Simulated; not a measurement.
# CsTa3O10Ca2, r2SCAN: a self-consistent calculation at fixed positions

Program: an electronic-structure code (development build), plane waves with its own PAW datasets. The cell is strained, with displaced atoms. It was generated, and needn't be a real material.

## Input

Lengths are in Å, energies in eV and positions fractional. Keys for the starting density, mixing and convergence are left out.

```yaml
crystal:
  lattice:
    - [3.70254452, 0.02517058, 0.00507298]
    - [0.02517058, 3.82497057, 0.01173557]
    - [0.02001661, 0.0463054, 15.01088548]
  atoms:
    - { symbol: Cs, position: [0.49849663, 0.49424851, 0.50053592] }
    - { symbol: Ta, position: [0.99176715, 0.00730854, 0.99823122] }
    - { symbol: Ta, position: [0.99904086, 0.00594674, 0.27866301] }
    - { symbol: Ta, position: [0.0020205, 0.0094241, 0.72325579] }
    - { symbol: O, position: [0.99287528, 0.49303417, 0.25378535] }
    - { symbol: O, position: [0.5231816, 0.00058135, 0.25586794] }
    - { symbol: O, position: [0.00239578, 0.5040691, 0.74941219] }
    - { symbol: O, position: [0.49649622, 0.00734955, 0.746589] }
    - { symbol: O, position: [0.00625567, 0.99364573, 0.12731154] }
    - { symbol: O, position: [0.00191435, 0.00371016, 0.8751696] }
    - { symbol: O, position: [0.99019452, 0.00589311, 0.39218281] }
    - { symbol: O, position: [0.01335307, 0.99191884, 0.61014141] }
    - { symbol: Ca, position: [0.49497211, 0.50378559, 0.1441841] }
    - { symbol: Ca, position: [0.49188215, 0.49239563, 0.85616354] }
    - { symbol: O, position: [0.00600673, 0.49432632, 0.00325615] }
    - { symbol: O, position: [0.49692826, 0.98427306, 0.00308788] }
kpoints:
  mp_grid: { grid: [5, 5, 2], shift: [0.5, 0.0, 0.5] }
magnetization:
  spin_polarized: false
scf:
  occupations: { method: fermi_dirac }
  lower_state_search: "off"
hamiltonian:
  pseudopotentials: { kind: paw }
  xc: r2scan
basis:
  ecutwfc: 500
```

## Result

- Free energy: -44870.1823 eV per cell, -2804.3864 eV per atom (its zero depends on the PAW datasets)
- Energy extrapolated to zero smearing: -44870.1823 eV per cell
- Valence electrons: 128
- k-points at the start of the run: 25
- Spin: not polarised

Electrons near each atom are the smooth valence density's integral over a sphere (radii in Å: Cs 1.40, Ta 1.40, O 0.95, Ca 1.40). The spheres may overlap, only waves up to 11 Å⁻¹ are summed, and the values aren't ionic charges.

| Atom | Electrons |
|---|---|
| Cs 1 | 6.71 |
| Ta 2 | 12.95 |
| Ta 3 | 12.92 |
| Ta 4 | 12.85 |
| O 5 | 5.91 |
| O 6 | 5.99 |
| O 7 | 5.91 |
| O 8 | 5.97 |
| O 9 | 5.83 |
| O 10 | 5.88 |
| O 11 | 5.88 |
| O 12 | 5.87 |
| Ca 13 | 8.42 |
| Ca 14 | 8.44 |
| O 15 | 5.93 |
| O 16 | 6.01 |

Long-wave Fourier components of the smooth valence density, as its integral over the cell times exp(-iG·r), in electrons:

| h k l | d, Å | Re | Im |
|---|---|---|---|
| 0 0 1 | 15.011 | 22.0 | -0.09 |
| 0 0 2 | 7.505 | -16.2 | 0.36 |
| 0 0 3 | 5.003 | 8.97 | -0.40 |
| 0 1 0 | 3.825 | 27.2 | -1.36 |
| 0 0 4 | 3.753 | 23.6 | -0.89 |
| 0 1 1 | 3.712 | 0.80 | 0.23 |
| 1 0 0 | 3.702 | 26.9 | -0.11 |
| 0 1 -1 | 3.701 | 0.08 | 0.07 |
| 1 0 1 | 3.597 | 2.42 | -0.28 |
| 1 0 -1 | 3.592 | -1.09 | -0.32 |
| 0 1 2 | 3.416 | -4.27 | 1.19 |
| 0 1 -2 | 3.399 | -6.54 | 0.57 |
| 1 0 2 | 3.324 | -6.13 | -0.15 |
| 1 0 -2 | 3.317 | -4.42 | -0.90 |

This state isn't known to be the ground state.
